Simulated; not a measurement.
# Os4As8, PBEsol: a self-consistent calculation at fixed positions

Program: an electronic-structure code (development build), plane waves with its own PAW datasets. The cell is strained, with displaced atoms. It was generated, and needn't be a real material.

## Input

Lengths are in Å, energies in eV and positions fractional. Keys for the starting density, mixing and convergence are left out.

```yaml
crystal:
  lattice:
    - [5.547697, 0.025723, -0.004281]
    - [0.027041, 6.304507, 3.202449]
    - [-0.004767, 0.119248, 6.159887]
  atoms:
    - { symbol: Os, position: [0.991002, 0.991142, 0.998105] }
    - { symbol: Os, position: [0.981726, 0.997798, 0.476013] }
    - { symbol: Os, position: [0.526451, 0.51926, 0.978187] }
    - { symbol: Os, position: [0.519399, 0.486194, 0.510409] }
    - { symbol: As, position: [0.169268, 0.380701, 0.315605] }
    - { symbol: As, position: [0.187303, 0.354486, 0.828085] }
    - { symbol: As, position: [0.860604, 0.630276, 0.195023] }
    - { symbol: As, position: [0.811211, 0.634299, 0.694626] }
    - { symbol: As, position: [0.630842, 0.110256, 0.208467] }
    - { symbol: As, position: [0.685823, 0.141926, 0.681784] }
    - { symbol: As, position: [0.306083, 0.860966, 0.320144] }
    - { symbol: As, position: [0.315056, 0.854893, 0.852353] }
kpoints:
  mp_grid: { grid: [3, 3, 4], shift: [0.0, 0.5, 0.0] }
magnetization:
  spin_polarized: false
scf:
  occupations: { method: fermi_dirac }
  lower_state_search: "off"
hamiltonian:
  pseudopotentials: { kind: paw }
  xc: pbesol
basis:
  ecutwfc: 420
```

## Result

- Free energy: -83508.6696 eV per cell, -6959.0558 eV per atom (its zero depends on the PAW datasets)
- Energy extrapolated to zero smearing: -83508.6377 eV per cell
- Valence electrons: 184
- k-points at the start of the run: 19
- Spin: not polarised

Electrons near each atom are the smooth valence density's integral over a sphere (radii in Å: Os 1.40, As 1.40). The spheres may overlap, only waves up to 11 Å⁻¹ are summed, and the values aren't ionic charges.

| Atom | Electrons |
|---|---|
| Os 1 | 15.14 |
| Os 2 | 14.97 |
| Os 3 | 15.08 |
| Os 4 | 15.03 |
| As 5 | 14.19 |
| As 6 | 14.12 |
| As 7 | 14.41 |
| As 8 | 14.55 |
| As 9 | 14.24 |
| As 10 | 14.39 |
| As 11 | 14.36 |
| As 12 | 14.24 |

Long-wave Fourier components of the smooth valence density, as the integral over the cell of the density times exp(-iG·r), in electrons:

| h k l | d, Å | Re | Im |
|---|---|---|---|
| 0 1 0 | 6.241 | -0.36 | 3.38 |
| 0 1 1 | 5.609 | 3.30 | -0.13 |
| 1 0 0 | 5.548 | 1.08 | 2.22 |
| 0 0 1 | 5.438 | 1.13 | -1.61 |
| 1 1 0 | 4.166 | 17.1 | 2.77 |
| 1 -1 0 | 4.127 | 16.1 | -4.55 |
| 1 1 1 | 3.949 | 2.22 | 1.33 |
| 1 -1 -1 | 3.939 | 2.14 | -8.89 |
| 1 0 -1 | 3.894 | 4.54 | -1.13 |
| 1 0 1 | 3.872 | -4.48 | -10.3 |
| 0 2 1 | 3.511 | 0.57 | -6.93 |
| 0 1 -1 | 3.387 | -1.59 | 9.37 |
| 0 2 0 | 3.121 | 28.7 | 0.36 |
| 0 1 2 | 3.078 | 0.24 | 4.31 |

This state isn't known to be the ground state.
